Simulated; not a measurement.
# LuRbBiO4Br, PBE: a self-consistent calculation at fixed positions

Program: an electronic-structure code (development build), plane waves with its own PAW datasets. The cell is a crystal's, with a point defect. It was generated, and needn't be a real material.

## Input

Lengths are in Å, energies in eV and positions fractional. Keys for the starting density, mixing and convergence are left out.

```yaml
crystal:
  lattice:
    - [3.956295, 0.1522, 0.047513]
    - [0.1522, 3.888375, 0.03351]
    - [0.112819, 0.079571, 8.622086]
  atoms:
    - { symbol: Lu, position: [0.985338, 0.007785, 0.006343] }
    - { symbol: Rb, position: [0.493316, 0.477374, 0.734568] }
    - { symbol: Bi, position: [0.534973, 0.502548, 0.261148] }
    - { symbol: O, position: [0.54072, 0.973698, 0.85197] }
    - { symbol: O, position: [0.975255, 0.442197, 0.848985] }
    - { symbol: O, position: [0.520919, 0.955684, 0.136589] }
    - { symbol: O, position: [0.972147, 0.508146, 0.135269] }
    - { symbol: Br, position: [0.02523, 0.98942, 0.506593] }
kpoints:
  mp_grid: { grid: [5, 5, 2], shift: [0.5, 0.5, 0.5] }
magnetization:
  spin_polarized: false
scf:
  occupations: { method: fermi_dirac }
  lower_state_search: "off"
hamiltonian:
  pseudopotentials: { kind: paw }
  xc: pbe
basis:
  ecutwfc: 420
```

## Result

- Free energy: -35448.0934 eV per cell, -4431.0117 eV per atom (its zero depends on the PAW datasets)
- Energy extrapolated to zero smearing: -35447.9790 eV per cell
- Valence electrons: 80
- k-points at the start of the run: 25
- Spin: not polarised

Electrons near each atom are the smooth valence density's integral over a sphere (radii in Å: Lu 1.40, Rb 1.40, Bi 1.40, O 0.95, Br 1.40). The spheres may overlap, only waves up to 11 Å⁻¹ are summed, and the values aren't ionic charges.

| Atom | Electrons |
|---|---|
| Lu 1 | 23.15 |
| Rb 2 | 7.86 |
| Bi 3 | 12.90 |
| O 4 | 5.55 |
| O 5 | 5.57 |
| O 6 | 5.76 |
| O 7 | 5.77 |
| Br 8 | 6.04 |

Long-wave Fourier components of the smooth valence density, as its integral over the cell times exp(-iG·r), in electrons:

| h k l | d, Å | Re | Im |
|---|---|---|---|
| 0 0 1 | 8.619 | 30.0 | -5.50 |
| 0 0 2 | 4.310 | 3.89 | -2.09 |
| 1 0 0 | 3.946 | 8.63 | 6.68 |
| 0 1 0 | 3.879 | 8.52 | -0.64 |
| 1 0 1 | 3.621 | 18.1 | 7.93 |
| 0 1 1 | 3.559 | 19.0 | 3.19 |
| 1 0 -1 | 3.556 | 14.4 | 0.98 |
| 0 1 -1 | 3.516 | 13.5 | -4.30 |
| 1 0 2 | 2.946 | 30.5 | -2.85 |
| 0 1 2 | 2.907 | 33.1 | -1.55 |
| 1 1 0 | 2.880 | 13.7 | -3.45 |
| 1 0 -2 | 2.876 | 30.8 | 0.81 |
| 0 0 3 | 2.873 | 1.27 | -0.22 |
| 0 1 -2 | 2.860 | 28.4 | 1.33 |

This state isn't known to be the ground state.
